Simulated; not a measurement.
# Ta4Se8Ga, a composed functional: a self-consistent calculation at fixed positions

Program: an electronic-structure code (development build), plane waves with its own PAW datasets. The cell is strained, with displaced atoms. It was generated, and needn't be a real material.

## Input

Lengths are in Å, energies in eV and positions fractional. Keys for the starting density, mixing and convergence are left out.

```yaml
crystal:
  lattice:
    - [-0.091073, 4.964589, 4.971082]
    - [4.940859, -0.244183, 5.124193]
    - [4.944205, 5.121046, -0.24753]
  atoms:
    - { symbol: Ta, position: [0.624674, 0.613274, 0.569228] }
    - { symbol: Ta, position: [0.185629, 0.621462, 0.595377] }
    - { symbol: Ta, position: [0.617061, 0.60273, 0.173218] }
    - { symbol: Ta, position: [0.618317, 0.200471, 0.564784] }
    - { symbol: Se, position: [0.882909, 0.873338, 0.842892] }
    - { symbol: Se, position: [0.397278, 0.873076, 0.867851] }
    - { symbol: Se, position: [0.844413, 0.869142, 0.405573] }
    - { symbol: Se, position: [0.855548, 0.420136, 0.872491] }
    - { symbol: Se, position: [0.379069, 0.353641, 0.370665] }
    - { symbol: Se, position: [0.913958, 0.357628, 0.37099] }
    - { symbol: Se, position: [0.347388, 0.356805, 0.920803] }
    - { symbol: Se, position: [0.366475, 0.925559, 0.357234] }
    - { symbol: Ga, position: [0.999719, 0.99682, 0.998736] }
kpoints:
  mp_grid: { grid: [3, 3, 3], shift: [0.0, 0.5, 0.0] }
magnetization:
  spin_polarized: false
scf:
  occupations: { method: gaussian, width: 0.0536 }
  lower_state_search: "off"
hamiltonian:
  pseudopotentials: { kind: paw }
  xc: { exchange: rpw86, correlation: lda }
basis:
  ecutwfc: 420
```

## Result

- Free energy: -88536.5280 eV per cell, -6810.5022 eV per atom (its zero depends on the PAW datasets)
- Energy extrapolated to zero smearing: -88536.5195 eV per cell
- Valence electrons: 193
- k-points at the start of the run: 14
- Spin: not polarised

Electrons near each atom are the smooth valence density's integral over a sphere (radii in Å: Ta 1.40, Se 1.40, Ga 1.40). The spheres may overlap, only waves up to 11 Å⁻¹ are summed, and the values aren't ionic charges.

| Atom | Electrons |
|---|---|
| Ta 1 | 11.47 |
| Ta 2 | 11.34 |
| Ta 3 | 11.42 |
| Ta 4 | 11.57 |
| Se 5 | 15.40 |
| Se 6 | 15.26 |
| Se 7 | 15.42 |
| Se 8 | 15.34 |
| Se 9 | 15.61 |
| Se 10 | 15.58 |
| Se 11 | 15.13 |
| Se 12 | 15.33 |
| Ga 13 | 12.32 |

Long-wave Fourier components of the smooth valence density, as its integral over the cell times exp(-iG·r), in electrons:

| h k l | d, Å | Re | Im |
|---|---|---|---|
| 0 0 1 | 6.044 | -12.3 | 5.03 |
| 0 1 0 | 6.038 | -6.20 | 7.60 |
| 1 0 0 | 5.814 | -7.53 | 11.2 |
| 1 1 1 | 5.674 | -9.06 | -8.89 |
| 1 1 0 | 5.159 | 4.19 | -1.35 |
| 1 0 1 | 5.153 | 11.1 | 1.09 |
| 0 1 1 | 4.987 | 1.22 | 1.74 |
| 0 1 -1 | 3.796 | 15.9 | -0.09 |
| 1 0 -1 | 3.621 | 13.0 | -11.5 |
| 1 -1 0 | 3.617 | 13.8 | -5.53 |
| 1 1 2 | 3.551 | 13.7 | -3.83 |
| 1 2 1 | 3.551 | 14.5 | 6.30 |
| 2 1 1 | 3.512 | 12.2 | 8.04 |
| 1 1 -1 | 3.181 | 15.8 | -13.7 |

This state isn't known to be the ground state.
